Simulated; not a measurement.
# Ce2, RPBE with spin-orbit coupling: a self-consistent calculation at fixed positions

Program: an electronic-structure code (development build), plane waves with its own PAW datasets. The cell is strained, with displaced atoms. It was generated, and needn't be a real material.

## Input

Lengths are in Å, energies in eV and positions fractional. Keys for the starting density, mixing and convergence are left out.

```yaml
crystal:
  lattice:
    - [1.5273286, 2.96399693, -0.00021269]
    - [1.52738809, -2.96402758, 0.00302824]
    - [-0.00477388, 0.00283035, -5.17963674]
  atoms:
    - { symbol: Ce, position: [0.08726845, 0.87155673, 0.76480455] }
    - { symbol: Ce, position: [0.91022062, 0.11417679, 0.25153772] }
kpoints:
  mp_grid: { grid: [7, 7, 4], shift: [0.5, 0.5, 0.5] }
magnetization:
  noncollinear: true
  spin_orbit: true
scf:
  occupations: { method: fermi_dirac, width: 0.0124 }
hamiltonian:
  pseudopotentials: { kind: paw_fr }
  xc: rpbe
basis:
  ecutwfc: 420
```

## Result

- Free energy: -13182.1134 eV per cell, -6591.0567 eV per atom (its zero depends on the PAW datasets)
- Energy extrapolated to zero smearing: -13182.1121 eV per cell
- Valence electrons: 24
- k-points at the start of the run: 98
- Spin: spinor wavefunctions, with every site's spin moment under 0.01 μB

Electrons near each atom are the smooth valence density's integral over a sphere (radii in Å: Ce 1.40). The spheres may overlap, only waves up to 11 Å⁻¹ are summed, and the values aren't ionic charges.

| Atom | Electrons |
|---|---|
| Ce 1 | 9.81 |
| Ce 2 | 9.81 |

Long-wave Fourier components of the smooth valence density, as its integral over the cell times exp(-iG·r), in electrons:

| h k l | d, Å | Re | Im |
|---|---|---|---|
| 0 0 1 | 5.180 | 0.73 | -0.04 |
| 1 -1 0 | 2.964 | 2.30 | -0.09 |
| 0 1 0 | 2.715 | 5.48 | 0.25 |
| 1 0 0 | 2.715 | 6.43 | 0.05 |
| 0 0 2 | 2.590 | -6.63 | 0.68 |
| 1 -1 1 | 2.574 | 6.43 | -0.57 |
| 1 -1 -1 | 2.571 | -6.27 | -0.09 |
| 0 1 -1 | 2.407 | 4.00 | 0.39 |
| 1 0 -1 | 2.406 | -2.70 | -0.16 |
| 1 0 1 | 2.404 | 3.13 | -0.14 |
| 0 1 1 | 2.403 | -3.62 | 0.02 |
| 1 -1 2 | 1.951 | -0.40 | 0.06 |
| 1 -1 -2 | 1.949 | -0.79 | -0.05 |
| 0 1 -2 | 1.876 | -1.33 | -0.20 |

This state isn't known to be the ground state. An open f shell has many self-consistent states, and a run often ends in a higher one.
